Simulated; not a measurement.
# TbHg, PBE: a self-consistent calculation at fixed positions

Program: an electronic-structure code (development build), plane waves with its own PAW datasets. The cell matches entry 1523866 of the Crystallography Open Database, at 1.012 times its volume per atom.

## Input

Lengths are in Å, energies in eV and positions fractional. Keys for the starting density, mixing and convergence are left out.

```yaml
crystal:
  lattice:
    - [3.704331, 0.0, 0.0]
    - [0.0, 3.704331, 0.0]
    - [0.0, 0.0, 3.704331]
  atoms:
    - { symbol: Tb, position: [0.5, 0.5, 0.5] }
    - { symbol: Hg, position: [0.0, 0.0, 0.0] }
kpoints:
  mp_grid: { grid: [5, 5, 5], shift: [0.0, 0.0, 0.0] }
magnetization:
  spin_polarized: false
scf:
  occupations: { method: cold, width: 0.1305 }
  lower_state_search: "off"
hamiltonian:
  pseudopotentials: { kind: paw }
  xc: pbe
basis:
  ecutwfc: 420
```

## Result

- Free energy: -23752.8585 eV per cell, -11876.4292 eV per atom (its zero depends on the PAW datasets)
- Energy extrapolated to zero smearing: -23752.8462 eV per cell
- Valence electrons: 39
- k-points at the start of the run: 10
- Spin: not polarised

Electrons near each atom are the smooth valence density's integral over a sphere (radii in Å: Tb 1.40, Hg 1.40). The spheres may overlap, only waves up to 11 Å⁻¹ are summed, and the values aren't ionic charges.

| Atom | Electrons |
|---|---|
| Tb 1 | 16.89 |
| Hg 2 | 18.70 |

Long-wave Fourier components of the smooth valence density, as its integral over the cell times exp(-iG·r), in electrons:

| h k l | d, Å | Re | Im |
|---|---|---|---|
| 0 0 1 | 3.704 | 1.16 | 0.00 |
| 0 1 0 | 3.704 | 1.16 | 0.00 |
| 1 0 0 | 3.704 | 1.16 | 0.00 |
| 0 1 1 | 2.619 | 21.4 | 0.00 |
| 0 1 -1 | 2.619 | 21.4 | 0.00 |
| 1 0 1 | 2.619 | 21.4 | 0.00 |
| 1 0 -1 | 2.619 | 21.4 | 0.00 |
| 1 1 0 | 2.619 | 21.4 | 0.00 |
| 1 -1 0 | 2.619 | 21.4 | 0.00 |
| 1 1 1 | 2.139 | -0.04 | 0.00 |
| 1 1 -1 | 2.139 | -0.04 | 0.00 |
| 1 -1 1 | 2.139 | -0.04 | 0.00 |
| 1 -1 -1 | 2.139 | -0.04 | 0.00 |
| 0 0 2 | 1.852 | 13.7 | 0.00 |

A later search on this cell and these settings reached a state 23 meV per atom lower, so the state above isn't the ground state.
